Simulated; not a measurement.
# Bi2Cl4Cu2S2, r2SCAN: a self-consistent calculation at fixed positions

Program: an electronic-structure code (development build), plane waves with its own PAW datasets. The cell is disordered. It was generated, and needn't be a real material.

## Input

Lengths are in Å, energies in eV and positions fractional. Keys for the starting density, mixing and convergence are left out.

```yaml
crystal:
  lattice:
    - [6.066438, 0.083761, -0.378315]
    - [-0.654355, 5.147888, -1.214768]
    - [0.088319, 0.734855, 7.22194]
  atoms:
    - { symbol: Bi, position: [0.819845, 0.845221, 0.248781] }
    - { symbol: Bi, position: [0.281196, 0.169875, 0.846223] }
    - { symbol: Cl, position: [0.065194, 0.722728, 0.579549] }
    - { symbol: Cl, position: [0.353794, 0.677065, 0.093741] }
    - { symbol: Cl, position: [0.652081, 0.432855, 0.459426] }
    - { symbol: Cl, position: [0.412791, 0.925536, 0.437381] }
    - { symbol: Cu, position: [0.773639, 0.084404, 0.704125] }
    - { symbol: Cu, position: [0.180719, 0.319513, 0.320358] }
    - { symbol: S, position: [0.454537, 0.668846, 0.74131] }
    - { symbol: S, position: [0.862199, 0.599168, 0.868854] }
kpoints:
  mp_grid: { grid: [3, 4, 3], shift: [0.0, 0.5, 0.5] }
magnetization:
  spin_polarized: false
scf:
  occupations: { method: methfessel_paxton, width: 0.0493 }
  lower_state_search: "off"
hamiltonian:
  pseudopotentials: { kind: paw }
  xc: r2scan
basis:
  ecutwfc: 500
```

## Result

- Free energy: -44225.9869 eV per cell, -4422.5987 eV per atom (its zero depends on the PAW datasets)
- Energy extrapolated to zero smearing: -44225.9866 eV per cell
- Valence electrons: 108
- k-points at the start of the run: 18
- Spin: not polarised

Electrons near each atom are the smooth valence density's integral over a sphere (radii in Å: Bi 1.40, Cl 1.28, Cu 1.40, S 1.32). The spheres may overlap, only waves up to 11 Å⁻¹ are summed, and the values aren't ionic charges.

| Atom | Electrons |
|---|---|
| Bi 1 | 12.52 |
| Bi 2 | 12.57 |
| Cl 3 | 6.21 |
| Cl 4 | 6.18 |
| Cl 5 | 6.18 |
| Cl 6 | 6.21 |
| Cu 7 | 17.97 |
| Cu 8 | 17.93 |
| S 9 | 5.02 |
| S 10 | 5.02 |

Long-wave Fourier components of the smooth valence density, as its integral over the cell times exp(-iG·r), in electrons:

| h k l | d, Å | Re | Im |
|---|---|---|---|
| 0 0 1 | 7.184 | -14.0 | 3.19 |
| 1 0 0 | 6.040 | 4.72 | -2.40 |
| 0 1 0 | 5.256 | 10.2 | -7.61 |
| 1 0 -1 | 4.770 | 10.7 | 0.55 |
| 0 1 -1 | 4.547 | -7.39 | -9.87 |
| 1 0 1 | 4.489 | -15.9 | -11.0 |
| 1 -1 0 | 4.183 | 14.2 | 17.5 |
| 0 1 1 | 3.992 | 4.69 | 18.4 |
| 1 1 0 | 3.778 | -13.8 | 11.6 |
| 1 -1 1 | 3.722 | 10.4 | -20.4 |
| 0 0 2 | 3.592 | -28.2 | 12.7 |
| 1 1 -1 | 3.549 | 0.81 | -23.1 |
| 1 -1 -1 | 3.516 | -0.25 | 11.7 |
| 1 0 -2 | 3.174 | -29.2 | -8.44 |

This state isn't known to be the ground state.
